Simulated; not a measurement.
# PtF6Ag, LDA: a self-consistent calculation at fixed positions

Program: an electronic-structure code (development build), plane waves with its own PAW datasets. The cell is a known structure type with other elements put in, at an estimated volume. It was generated, and needn't be a real material.

## Input

Lengths are in Å, energies in eV and positions fractional. Keys for the starting density, mixing and convergence are left out.

```yaml
crystal:
  lattice:
    - [2.516283, 4.358324, 0.0]
    - [-2.516283, 4.358324, 0.0]
    - [0.0, -2.905549, 4.655296]
  atoms:
    - { symbol: Pt, position: [0.0, 0.0, 0.0] }
    - { symbol: F, position: [0.234, 0.644, 0.745] }
    - { symbol: F, position: [0.867, 0.234, 0.745] }
    - { symbol: F, position: [0.644, 0.867, 0.745] }
    - { symbol: F, position: [0.766, 0.356, 0.255] }
    - { symbol: F, position: [0.133, 0.766, 0.255] }
    - { symbol: F, position: [0.356, 0.133, 0.255] }
    - { symbol: Ag, position: [0.5, 0.5, 0.5] }
kpoints:
  mp_grid: { grid: [4, 4, 4], shift: [0.0, 0.0, 0.0] }
magnetization:
  spin_polarized: false
scf:
  occupations: { method: fermi_dirac }
  lower_state_search: "off"
hamiltonian:
  pseudopotentials: { kind: paw }
  xc: lda
basis:
  ecutwfc: 420
```

## Result

- Free energy: -24457.5851 eV per cell, -3057.1981 eV per atom (its zero depends on the PAW datasets)
- Energy extrapolated to zero smearing: -24457.4873 eV per cell
- Valence electrons: 79
- k-points at the start of the run: 14
- Spin: not polarised

Electrons near each atom are the smooth valence density's integral over a sphere (radii in Å: Pt 1.40, F 0.96, Ag 1.40). The spheres may overlap, only waves up to 11 Å⁻¹ are summed, and the values aren't ionic charges.

| Atom | Electrons |
|---|---|
| Pt 1 | 17.87 |
| F 2 | 6.75 |
| F 3 | 6.75 |
| F 4 | 6.75 |
| F 5 | 6.75 |
| F 6 | 6.75 |
| F 7 | 6.75 |
| Ag 8 | 18.77 |

Long-wave Fourier components of the smooth valence density, as its integral over the cell times exp(-iG·r), in electrons:

| h k l | d, Å | Re | Im |
|---|---|---|---|
| 0 0 1 | 4.655 | -2.76 | 0.00 |
| 0 1 0 | 4.160 | 0.23 | 0.00 |
| 1 1 -1 | 4.160 | 0.23 | 0.00 |
| 1 0 0 | 4.160 | 0.23 | 0.00 |
| 0 1 -1 | 3.697 | 32.7 | 0.00 |
| 1 1 0 | 3.697 | 32.7 | 0.00 |
| 1 0 -1 | 3.697 | 32.7 | 0.00 |
| 0 1 1 | 2.725 | 15.8 | 0.00 |
| 1 1 -2 | 2.725 | 15.8 | 0.00 |
| 1 0 1 | 2.725 | 15.8 | 0.00 |
| 1 2 -1 | 2.516 | 6.68 | 0.00 |
| 1 -1 0 | 2.516 | 6.68 | 0.00 |
| 2 1 -1 | 2.516 | 6.68 | 0.00 |
| 0 1 -2 | 2.352 | -3.68 | 0.00 |

This state isn't known to be the ground state.
